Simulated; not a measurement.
# O6Sm2Fe, r2SCAN: a self-consistent calculation at fixed positions

Program: an electronic-structure code (development build), plane waves with its own PAW datasets. The cell is a known structure type with other elements put in, at an estimated volume. It was generated, and needn't be a real material.

## Input

Lengths are in Å, energies in eV and positions fractional. Keys for the starting density, mixing and convergence are left out.

```yaml
crystal:
  lattice:
    - [0.0, 4.045488, 0.0]
    - [4.045488, 0.0, 0.0]
    - [2.022744, 2.022744, -7.909923]
  atoms:
    - { symbol: O, position: [0.31, 0.31, 0.88] }
    - { symbol: O, position: [0.69, 0.19, 0.12] }
    - { symbol: O, position: [0.81, 0.81, 0.88] }
    - { symbol: O, position: [0.19, 0.69, 0.12] }
    - { symbol: O, position: [0.75, 0.25, 0.5] }
    - { symbol: O, position: [0.25, 0.75, 0.5] }
    - { symbol: Sm, position: [0.174, 0.174, 0.652] }
    - { symbol: Sm, position: [0.826, 0.826, 0.348] }
    - { symbol: Fe, position: [0.5, 0.5, 0.0] }
kpoints:
  mp_grid: { grid: [5, 5, 3], shift: [0.0, 0.0, 0.5] }
magnetization:
  spin_polarized: false
scf:
  occupations: { method: methfessel_paxton, width: 0.0661 }
hamiltonian:
  pseudopotentials: { kind: paw }
  xc: r2scan
basis:
  ecutwfc: 500
```

## Result

- Free energy: -24407.7537 eV per cell, -2711.9726 eV per atom (its zero depends on the PAW datasets)
- Energy extrapolated to zero smearing: -24407.7546 eV per cell
- Valence electrons: 84
- k-points at the start of the run: 38 (the crystal's symmetry wasn't imposed)
- Spin: not polarised

Electrons near each atom are the smooth valence density's integral over a sphere (radii in Å: O 0.95, Sm 1.40, Fe 1.40). The spheres may overlap, only waves up to 11 Å⁻¹ are summed, and the values aren't ionic charges.

| Atom | Electrons |
|---|---|
| O 1 | 5.62 |
| O 2 | 5.62 |
| O 3 | 5.62 |
| O 4 | 5.62 |
| O 5 | 5.69 |
| O 6 | 5.70 |
| Sm 7 | 13.66 |
| Sm 8 | 13.66 |
| Fe 9 | 17.85 |

Long-wave Fourier components of the smooth valence density, as its integral over the cell times exp(-iG·r), in electrons:

| h k l | d, Å | Re | Im |
|---|---|---|---|
| 0 0 1 | 7.910 | 3.80 | 0.00 |
| 0 0 2 | 3.955 | 17.4 | 0.00 |
| 0 1 0 | 3.919 | -2.81 | 0.01 |
| 0 1 1 | 3.919 | -2.81 | -0.01 |
| 1 0 0 | 3.919 | -2.81 | -0.01 |
| 1 0 1 | 3.919 | -2.81 | 0.01 |
| 0 1 2 | 3.210 | -29.7 | 0.01 |
| 0 1 -1 | 3.210 | -29.7 | -0.01 |
| 1 0 2 | 3.210 | -29.7 | -0.01 |
| 1 0 -1 | 3.210 | -29.7 | 0.01 |
| 1 1 1 | 2.861 | 18.4 | 0.00 |
| 1 -1 0 | 2.861 | 18.4 | 0.00 |
| 1 1 0 | 2.690 | 9.99 | 11.4 |
| 1 1 2 | 2.690 | 9.99 | -11.4 |

This state isn't known to be the ground state.
